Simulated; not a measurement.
# Tl6Y2Li2Mg4Ga2, r2SCAN: a self-consistent calculation at fixed positions

Program: an electronic-structure code (development build), plane waves with its own PAW datasets. The cell is a stack of two films. It was generated, and needn't be a real material.

## Input

Lengths are in Å, energies in eV and positions fractional. Keys for the starting density, mixing and convergence are left out.

```yaml
crystal:
  lattice:
    - [4.715396, 0.06167, 0.030426]
    - [0.06167, 4.793054, -0.06696]
    - [0.104859, -0.230769, 16.381502]
  atoms:
    - { symbol: Tl, position: [0.859108, 0.839093, 0.073556] }
    - { symbol: Tl, position: [0.873801, 0.843965, 0.364327] }
    - { symbol: Tl, position: [0.378239, 0.831334, 0.215167] }
    - { symbol: Tl, position: [0.373243, 0.8407, 0.516893] }
    - { symbol: Tl, position: [0.855666, 0.340417, 0.223059] }
    - { symbol: Tl, position: [0.872528, 0.34472, 0.511507] }
    - { symbol: "Y", position: [0.379185, 0.334979, 0.073288] }
    - { symbol: "Y", position: [0.352322, 0.335913, 0.369354] }
    - { symbol: Li, position: [0.22925, 0.108469, 0.74027] }
    - { symbol: Li, position: [0.729693, 0.585159, 0.947421] }
    - { symbol: Mg, position: [0.213624, 0.617017, 0.641288] }
    - { symbol: Mg, position: [0.718798, 0.122104, 0.848168] }
    - { symbol: Mg, position: [0.721785, 0.120573, 0.645653] }
    - { symbol: Mg, position: [0.216193, 0.600327, 0.841732] }
    - { symbol: Ga, position: [0.722995, 0.600314, 0.742359] }
    - { symbol: Ga, position: [0.226986, 0.097253, 0.942447] }
kpoints:
  mp_grid: { grid: [4, 4, 2], shift: [0.5, 0.0, 0.5] }
magnetization:
  spin_polarized: false
scf:
  occupations: { method: gaussian, width: 0.0141 }
  lower_state_search: "off"
hamiltonian:
  pseudopotentials: { kind: paw }
  xc: r2scan
basis:
  ecutwfc: 500
```

## Result

- Free energy: -92168.6229 eV per cell, -5760.5389 eV per atom (its zero depends on the PAW datasets)
- Energy extrapolated to zero smearing: -92168.6223 eV per cell
- Valence electrons: 172
- k-points at the start of the run: 16
- Spin: not polarised

Electrons near each atom are the smooth valence density's integral over a sphere (radii in Å: Tl 1.40, Y 1.40, Li 1.40, Mg 1.40, Ga 1.40). The spheres may overlap, only waves up to 11 Å⁻¹ are summed, and the values aren't ionic charges.

| Atom | Electrons |
|---|---|
| Tl 1 | 11.37 |
| Tl 2 | 11.34 |
| Tl 3 | 11.33 |
| Tl 4 | 11.42 |
| Tl 5 | 11.33 |
| Tl 6 | 11.41 |
| Y 7 | 8.89 |
| Y 8 | 8.75 |
| Li 9 | 2.65 |
| Li 10 | 2.76 |
| Mg 11 | 9.03 |
| Mg 12 | 8.87 |
| Mg 13 | 8.99 |
| Mg 14 | 8.86 |
| Ga 15 | 12.00 |
| Ga 16 | 12.11 |

Long-wave Fourier components of the smooth valence density, as its integral over the cell times exp(-iG·r), in electrons:

| h k l | d, Å | Re | Im |
|---|---|---|---|
| 0 0 1 | 16.376 | -2.28 | 2.51 |
| 0 0 2 | 8.188 | -2.62 | -1.44 |
| 0 0 3 | 5.458 | -5.42 | 3.07 |
| 0 1 0 | 4.790 | 1.22 | 2.54 |
| 1 0 0 | 4.714 | 2.17 | 4.18 |
| 0 1 -1 | 4.633 | 7.91 | 1.67 |
| 0 1 1 | 4.563 | 7.11 | -11.2 |
| 1 0 1 | 4.546 | -2.78 | -8.61 |
| 1 0 -1 | 4.514 | 2.12 | -4.53 |
| 0 1 -2 | 4.187 | 7.20 | -12.7 |
| 1 0 2 | 4.109 | 9.07 | -10.7 |
| 0 0 4 | 4.094 | -1.79 | -1.27 |
| 0 1 2 | 4.085 | 18.8 | -2.99 |
| 1 0 -2 | 4.062 | -3.44 | -17.8 |

This state isn't known to be the ground state.
